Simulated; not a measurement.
# Cu4Zn2Si2SeS7, a composed functional: a self-consistent calculation at fixed positions

Program: an electronic-structure code (development build), plane waves with its own PAW datasets. The cell is a crystal's, with a point defect. It was generated, and needn't be a real material.

## Input

Lengths are in Å, energies in eV and positions fractional. Keys for the starting density, mixing and convergence are left out.

```yaml
crystal:
  lattice:
    - [7.355725, 0.004033, -0.016217]
    - [0.00347, 6.35303, -0.001313]
    - [-0.013386, -0.00126, 6.087972]
  atoms:
    - { symbol: Cu, position: [0.266446, 0.161531, 0.329826] }
    - { symbol: Cu, position: [0.235569, 0.814713, 0.839558] }
    - { symbol: Cu, position: [0.768548, 0.180091, 0.307185] }
    - { symbol: Cu, position: [0.801412, 0.831998, 0.829596] }
    - { symbol: Zn, position: [0.962839, 0.336243, 0.836774] }
    - { symbol: Zn, position: [0.490414, 0.614354, 0.345356] }
    - { symbol: Si, position: [0.05295, 0.674586, 0.357411] }
    - { symbol: Si, position: [0.499952, 0.339605, 0.842063] }
    - { symbol: Se, position: [0.001123, 0.315211, 0.439727] }
    - { symbol: S, position: [0.510698, 0.627652, 0.939408] }
    - { symbol: S, position: [0.007243, 0.688014, 0.950581] }
    - { symbol: S, position: [0.513644, 0.335063, 0.464883] }
    - { symbol: S, position: [0.270161, 0.158735, 0.957436] }
    - { symbol: S, position: [0.249544, 0.820473, 0.437788] }
    - { symbol: S, position: [0.749931, 0.155401, 0.968032] }
    - { symbol: S, position: [0.77874, 0.799026, 0.455275] }
kpoints:
  mp_grid: { grid: [3, 3, 3], shift: [0.5, 0.0, 0.0] }
magnetization:
  spin_polarized: false
scf:
  occupations: { method: fermi_dirac, width: 0.1367 }
  lower_state_search: "off"
hamiltonian:
  pseudopotentials: { kind: paw }
  xc: { exchange: { slater: 0.1, rpbe: 0.9 }, correlation: pbe }
basis:
  ecutwfc: 420
```

## Result

- Free energy: -46140.5706 eV per cell, -2883.7857 eV per atom (its zero depends on the PAW datasets)
- Energy extrapolated to zero smearing: -46140.5684 eV per cell
- Valence electrons: 166
- k-points at the start of the run: 14
- Spin: not polarised

Electrons near each atom are the smooth valence density's integral over a sphere (radii in Å: Cu 1.40, Zn 1.40, Si 1.40, Se 1.40, S 1.32). The spheres may overlap, only waves up to 11 Å⁻¹ are summed, and the values aren't ionic charges.

| Atom | Electrons |
|---|---|
| Cu 1 | 18.92 |
| Cu 2 | 18.99 |
| Cu 3 | 19.19 |
| Cu 4 | 19.17 |
| Zn 5 | 11.52 |
| Zn 6 | 11.82 |
| Si 7 | 4.16 |
| Si 8 | 4.03 |
| Se 9 | 15.52 |
| S 10 | 5.66 |
| S 11 | 6.06 |
| S 12 | 5.82 |
| S 13 | 5.52 |
| S 14 | 5.91 |
| S 15 | 5.77 |
| S 16 | 5.43 |

Long-wave Fourier components of the smooth valence density, as its integral over the cell times exp(-iG·r), in electrons:

| h k l | d, Å | Re | Im |
|---|---|---|---|
| 1 0 0 | 7.356 | 17.2 | 0.44 |
| 0 1 0 | 6.353 | 11.4 | -9.89 |
| 0 0 1 | 6.088 | -6.07 | -5.10 |
| 1 1 0 | 4.811 | 9.55 | -13.6 |
| 1 -1 0 | 4.805 | -1.41 | 10.3 |
| 1 0 -1 | 4.700 | 4.30 | -11.5 |
| 1 0 1 | 4.680 | 0.14 | 16.8 |
| 0 1 -1 | 4.396 | 46.5 | 23.2 |
| 0 1 1 | 4.395 | -33.2 | 25.1 |
| 1 1 -1 | 3.780 | 11.2 | 16.0 |
| 1 -1 -1 | 3.777 | -10.3 | -5.20 |
| 1 1 1 | 3.769 | -5.24 | 7.09 |
| 1 -1 1 | 3.767 | 2.42 | -12.3 |
| 2 0 0 | 3.678 | -29.8 | 18.4 |

This state isn't known to be the ground state.
